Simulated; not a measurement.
# Yb2Cs2Se6Zn2, a composed functional: a self-consistent calculation at fixed positions

Program: an electronic-structure code (development build), plane waves with its own PAW datasets. The cell is a slab in vacuum. It was generated, and needn't be a real material.

## Input

Lengths are in Å, energies in eV and positions fractional. Keys for the starting density, mixing and convergence are left out.

```yaml
crystal:
  lattice:
    - [10.534773, 0.0, 0.0]
    - [0.053228, -7.855978, 0.0]
    - [0.0, 0.0, 20.01273297]
  atoms:
    - { symbol: Yb, position: [0.999271, 0.092798, 0.56408853] }
    - { symbol: Yb, position: [0.498534, 0.109782, 0.56310024] }
    - { symbol: Cs, position: [0.75934, 0.584499, 0.51633953] }
    - { symbol: Cs, position: [0.246594, 0.48757, 0.4247296] }
    - { symbol: Se, position: [0.951048, 0.268968, 0.44494626] }
    - { symbol: Se, position: [0.443536, 0.828007, 0.49419677] }
    - { symbol: Se, position: [0.055783, 0.817187, 0.49744151] }
    - { symbol: Se, position: [0.549976, 0.275298, 0.45145818] }
    - { symbol: Se, position: [0.753618, 0.005564, 0.5752704] }
    - { symbol: Se, position: [0.258743, 0.201601, 0.55485799] }
    - { symbol: Zn, position: [0.757753, 0.116678, 0.46885863] }
    - { symbol: Zn, position: [0.246431, 0.96171, 0.48326673] }
kpoints:
  mp_grid: { grid: [2, 3, 1], shift: [0.5, 0.5, 0.0] }
magnetization:
  spin_polarized: false
scf:
  occupations: { method: fermi_dirac, width: 0.0183 }
  lower_state_search: "off"
hamiltonian:
  pseudopotentials: { kind: paw }
  xc:
    exchange: { pbe: { weight: 1.0, kappa: 0.727, mu: 0.124 } }
    correlation: lda
efield:
  axis: 3
  dipole_correction: true
basis:
  ecutwfc: 420
```

## Result

- Free energy: -78129.1793 eV per cell, -6510.7649 eV per atom (its zero depends on the PAW datasets)
- Energy extrapolated to zero smearing: -78129.1576 eV per cell
- Valence electrons: 186
- k-points at the start of the run: 3
- Spin: not polarised

Electrons near each atom are the smooth valence density's integral over a sphere (radii in Å: Yb 1.40, Cs 1.40, Se 1.40, Zn 1.40). The spheres may overlap, only waves up to 11 Å⁻¹ are summed, and the values aren't ionic charges.

| Atom | Electrons |
|---|---|
| Yb 1 | 22.12 |
| Yb 2 | 22.15 |
| Cs 3 | 6.70 |
| Cs 4 | 6.69 |
| Se 5 | 15.00 |
| Se 6 | 15.05 |
| Se 7 | 15.09 |
| Se 8 | 15.01 |
| Se 9 | 15.20 |
| Se 10 | 15.18 |
| Zn 11 | 11.31 |
| Zn 12 | 11.43 |

Long-wave Fourier components of the smooth valence density, as its integral over the cell times exp(-iG·r), in electrons:

| h k l | d, Å | Re | Im |
|---|---|---|---|
| 0 0 1 | 20.013 | -174 | 13.3 |
| 1 0 0 | 10.534 | 1.01 | -1.33 |
| 0 0 2 | 10.006 | 143 | -23.1 |
| 1 0 1 | 9.322 | -2.93 | 1.53 |
| 1 0 -1 | 9.322 | 1.48 | 2.43 |
| 0 1 0 | 7.856 | 70.0 | -45.8 |
| 0 1 1 | 7.313 | -61.2 | 63.7 |
| 0 1 -1 | 7.313 | -70.1 | 17.9 |
| 1 0 2 | 7.255 | 2.75 | -3.08 |
| 1 0 -2 | 7.255 | -2.77 | -4.54 |
| 0 0 3 | 6.671 | -99.0 | 26.8 |
| 1 1 0 | 6.318 | 11.7 | 5.78 |
| 1 -1 0 | 6.277 | -9.09 | 0.17 |
| 0 1 2 | 6.179 | 45.8 | -66.7 |

This state isn't known to be the ground state.
